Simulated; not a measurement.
# Cs2Pd4F10, PBE: a self-consistent calculation at fixed positions

Program: an electronic-structure code (development build), plane waves with its own PAW datasets. The cell is strained, with displaced atoms. It was generated, and needn't be a real material.

## Input

Lengths are in Å, energies in eV and positions fractional. Keys for the starting density, mixing and convergence are left out.

```yaml
crystal:
  lattice:
    - [-3.110837, 3.912573, 5.380135]
    - [6.362034, 0.078631, 0.027156]
    - [3.206231, 3.878828, -5.297798]
  atoms:
    - { symbol: Cs, position: [0.631031, 0.374012, 0.868038] }
    - { symbol: Cs, position: [0.343755, 0.621521, 0.123058] }
    - { symbol: Pd, position: [0.995645, 0.994977, 0.017624] }
    - { symbol: Pd, position: [0.512463, 0.987015, 0.51928] }
    - { symbol: Pd, position: [0.015023, 0.997459, 0.522797] }
    - { symbol: Pd, position: [0.985197, 0.501438, 0.501312] }
    - { symbol: F, position: [0.32989, 0.068223, 0.172463] }
    - { symbol: F, position: [0.670273, 0.916787, 0.852291] }
    - { symbol: F, position: [0.035125, 0.365716, 0.804402] }
    - { symbol: F, position: [0.699951, 0.867594, 0.447806] }
    - { symbol: F, position: [0.951257, 0.13981, 0.188585] }
    - { symbol: F, position: [0.311798, 0.632131, 0.555002] }
    - { symbol: F, position: [0.945745, 0.63945, 0.184643] }
    - { symbol: F, position: [0.313382, 0.127512, 0.550629] }
    - { symbol: F, position: [0.044554, 0.874208, 0.811831] }
    - { symbol: F, position: [0.703083, 0.370686, 0.458382] }
kpoints:
  mp_grid: { grid: [3, 4, 3], shift: [0.5, 0.5, 0.0] }
magnetization:
  spin_polarized: false
scf:
  occupations: { method: fermi_dirac }
  lower_state_search: "off"
hamiltonian:
  pseudopotentials: { kind: paw }
  xc: pbe
basis:
  ecutwfc: 420
```

## Result

- Free energy: -47313.2145 eV per cell, -2957.0759 eV per atom (its zero depends on the PAW datasets)
- Energy extrapolated to zero smearing: -47313.0349 eV per cell
- Valence electrons: 160
- k-points at the start of the run: 18
- Spin: not polarised

Electrons near each atom are the smooth valence density's integral over a sphere (radii in Å: Cs 1.40, Pd 1.40, F 0.96). The spheres may overlap, only waves up to 11 Å⁻¹ are summed, and the values aren't ionic charges.

| Atom | Electrons |
|---|---|
| Cs 1 | 6.71 |
| Cs 2 | 6.70 |
| Pd 3 | 17.27 |
| Pd 4 | 17.10 |
| Pd 5 | 17.62 |
| Pd 6 | 17.72 |
| F 7 | 6.65 |
| F 8 | 6.67 |
| F 9 | 6.72 |
| F 10 | 6.68 |
| F 11 | 6.69 |
| F 12 | 6.67 |
| F 13 | 6.72 |
| F 14 | 6.71 |
| F 15 | 6.76 |
| F 16 | 6.75 |

Long-wave Fourier components of the smooth valence density, as its integral over the cell times exp(-iG·r), in electrons:

| h k l | d, Å | Re | Im |
|---|---|---|---|
| 1 0 0 | 6.361 | 33.6 | 2.32 |
| 0 0 1 | 6.236 | -30.7 | 2.88 |
| 0 1 0 | 5.487 | 33.9 | 2.52 |
| 1 -1 -1 | 5.449 | 32.0 | 2.64 |
| 1 0 -1 | 5.351 | 11.2 | 1.08 |
| 0 1 1 | 4.987 | 1.90 | 0.90 |
| 1 -1 0 | 4.868 | -1.47 | -1.06 |
| 1 0 1 | 3.894 | 8.77 | -1.91 |
| 1 1 0 | 3.685 | -1.44 | -2.15 |
| 2 -1 -1 | 3.614 | -2.90 | 6.93 |
| 1 -1 -2 | 3.613 | 2.27 | 1.79 |
| 0 1 -1 | 3.589 | 2.13 | -1.13 |
| 2 0 -1 | 3.269 | -25.3 | -2.76 |
| 1 1 1 | 3.225 | 19.9 | 3.58 |

This state isn't known to be the ground state.
